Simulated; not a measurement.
# Pd3Tl3Nd3, r2SCAN: a self-consistent calculation at fixed positions

Program: an electronic-structure code (development build), plane waves with its own PAW datasets. The cell is a known structure type with other elements put in, at an estimated volume. It was generated, and needn't be a real material.

## Input

Lengths are in Å, energies in eV and positions fractional. Keys for the starting density, mixing and convergence are left out.

```yaml
crystal:
  lattice:
    - [3.97152423, 6.8788757, 0.0]
    - [-3.97152423, 6.8788757, 0.0]
    - [0.0, 0.0, 3.8454276]
  atoms:
    - { symbol: Pd, position: [0.0, 0.0, 0.5] }
    - { symbol: Tl, position: [0.245, 0.755, 0.0] }
    - { symbol: Tl, position: [0.755, 0.0, 0.0] }
    - { symbol: Tl, position: [0.0, 0.245, 0.0] }
    - { symbol: Pd, position: [0.3333, 0.3334, 0.0] }
    - { symbol: Pd, position: [0.6667, 0.6666, 0.0] }
    - { symbol: Nd, position: [0.585, 0.415, 0.5] }
    - { symbol: Nd, position: [0.415, 0.0, 0.5] }
    - { symbol: Nd, position: [0.0, 0.585, 0.5] }
kpoints:
  mp_grid: { grid: [3, 3, 5], shift: [0.0, 0.0, 0.5] }
magnetization:
  spin_polarized: false
scf:
  occupations: { method: gaussian, width: 0.0115 }
hamiltonian:
  pseudopotentials: { kind: paw }
  xc: r2scan
basis:
  ecutwfc: 500
```

## Result

- Free energy: -77365.6191 eV per cell, -8596.1799 eV per atom (its zero depends on the PAW datasets)
- Energy extrapolated to zero smearing: -77365.6158 eV per cell
- Valence electrons: 135
- k-points at the start of the run: 23 (the crystal's symmetry wasn't imposed)
- Spin: not polarised

Electrons near each atom are the smooth valence density's integral over a sphere (radii in Å: Pd 1.40, Tl 1.40, Nd 1.40). The spheres may overlap, only waves up to 11 Å⁻¹ are summed, and the values aren't ionic charges.

| Atom | Electrons |
|---|---|
| Pd 1 | 17.47 |
| Tl 2 | 11.45 |
| Tl 3 | 11.45 |
| Tl 4 | 11.45 |
| Pd 5 | 17.33 |
| Pd 6 | 17.33 |
| Nd 7 | 11.50 |
| Nd 8 | 11.51 |
| Nd 9 | 11.51 |

Long-wave Fourier components of the smooth valence density, as its integral over the cell times exp(-iG·r), in electrons:

| h k l | d, Å | Re | Im |
|---|---|---|---|
| 0 1 0 | 6.879 | 3.54 | 0.00 |
| 1 0 0 | 6.879 | 3.56 | 0.00 |
| 1 1 0 | 6.879 | 3.56 | 0.00 |
| 1 -1 0 | 3.971 | 22.8 | 0.75 |
| 1 2 0 | 3.971 | 22.8 | 0.74 |
| 2 1 0 | 3.971 | 22.8 | -0.74 |
| 0 0 1 | 3.845 | 14.4 | 0.00 |
| 0 2 0 | 3.439 | 7.04 | 0.00 |
| 2 0 0 | 3.439 | 7.02 | 0.00 |
| 2 2 0 | 3.439 | 7.02 | 0.00 |
| 0 1 1 | 3.357 | -11.9 | 0.00 |
| 0 1 -1 | 3.357 | -11.9 | 0.00 |
| 1 0 1 | 3.357 | -11.9 | 0.00 |
| 1 0 -1 | 3.357 | -11.9 | 0.00 |

This state isn't known to be the ground state.
